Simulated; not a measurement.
# I3CsGe, PBE0: a self-consistent calculation at fixed positions

Program: an electronic-structure code (development build), plane waves with its own PAW datasets. The cell is strained, with displaced atoms. It was generated, and needn't be a real material.

## Input

Lengths are in Å, energies in eV and positions fractional. Keys for the starting density, mixing and convergence are left out.

```yaml
crystal:
  lattice:
    - [4.264463, 2.48748, 3.642728]
    - [-4.30576, 2.518177, 3.670584]
    - [0.005937, -4.954065, 3.621451]
  atoms:
    - { symbol: I, position: [0.531409, 0.022784, 0.552076] }
    - { symbol: I, position: [0.49603, 0.522223, 0.923377] }
    - { symbol: I, position: [0.986972, 0.47186, 0.462984] }
    - { symbol: Cs, position: [0.956157, 0.02736, 0.020324] }
    - { symbol: Ge, position: [0.524598, 0.511974, 0.541227] }
kpoints:
  mp_grid: { grid: [2, 2, 2], shift: [0, 0, 0] }
magnetization:
  spin_polarized: false
scf:
  occupations: { method: fermi_dirac, width: 0.1016 }
hamiltonian:
  pseudopotentials: { kind: paw }
  xc: pbe0
basis:
  ecutwfc: 420
```

## Result

The hybrid ran on the mesh above. Its free energy and density were then corrected to a 3×3×3 mesh, by adding the change that a PBE run showed between the two meshes.

- Free energy: -32524.2559 eV per cell, -6504.8512 eV per atom (its zero depends on the PAW datasets)
- Valence electrons: 74
- k-points at the start of the run: 8
- Spin: not polarised

Electrons near each atom are the smooth valence density's integral over a sphere (radii in Å: I 1.40, Cs 1.40, Ge 1.40). The spheres may overlap, only waves up to 11 Å⁻¹ are summed, and the values aren't ionic charges.

| Atom | Electrons |
|---|---|
| I 1 | 15.11 |
| I 2 | 15.22 |
| I 3 | 15.09 |
| Cs 4 | 6.67 |
| Ge 5 | 12.69 |

Long-wave Fourier components of the smooth valence density, as its integral over the cell times exp(-iG·r), in electrons:

| h k l | d, Å | Re | Im |
|---|---|---|---|
| 0 1 0 | 6.188 | -20.4 | -2.89 |
| 0 0 1 | 6.134 | -21.0 | 10.5 |
| 1 0 0 | 6.130 | -20.5 | 7.47 |
| 1 1 0 | 4.429 | 4.05 | -2.51 |
| 0 1 1 | 4.401 | 3.60 | 1.59 |
| 1 0 1 | 4.387 | 2.89 | -20.7 |
| 0 1 -1 | 4.313 | 5.71 | 6.20 |
| 1 0 -1 | 4.287 | 4.17 | 12.4 |
| 1 -1 0 | 4.285 | 2.55 | 5.34 |
| 1 1 1 | 3.645 | 25.3 | 7.28 |
| 1 1 -1 | 3.539 | 26.0 | -5.68 |
| 1 -1 1 | 3.516 | 25.1 | 8.83 |
| 1 -1 -1 | 3.509 | 25.8 | -3.87 |
| 0 2 0 | 3.094 | 42.4 | -4.78 |

This state isn't known to be the ground state.
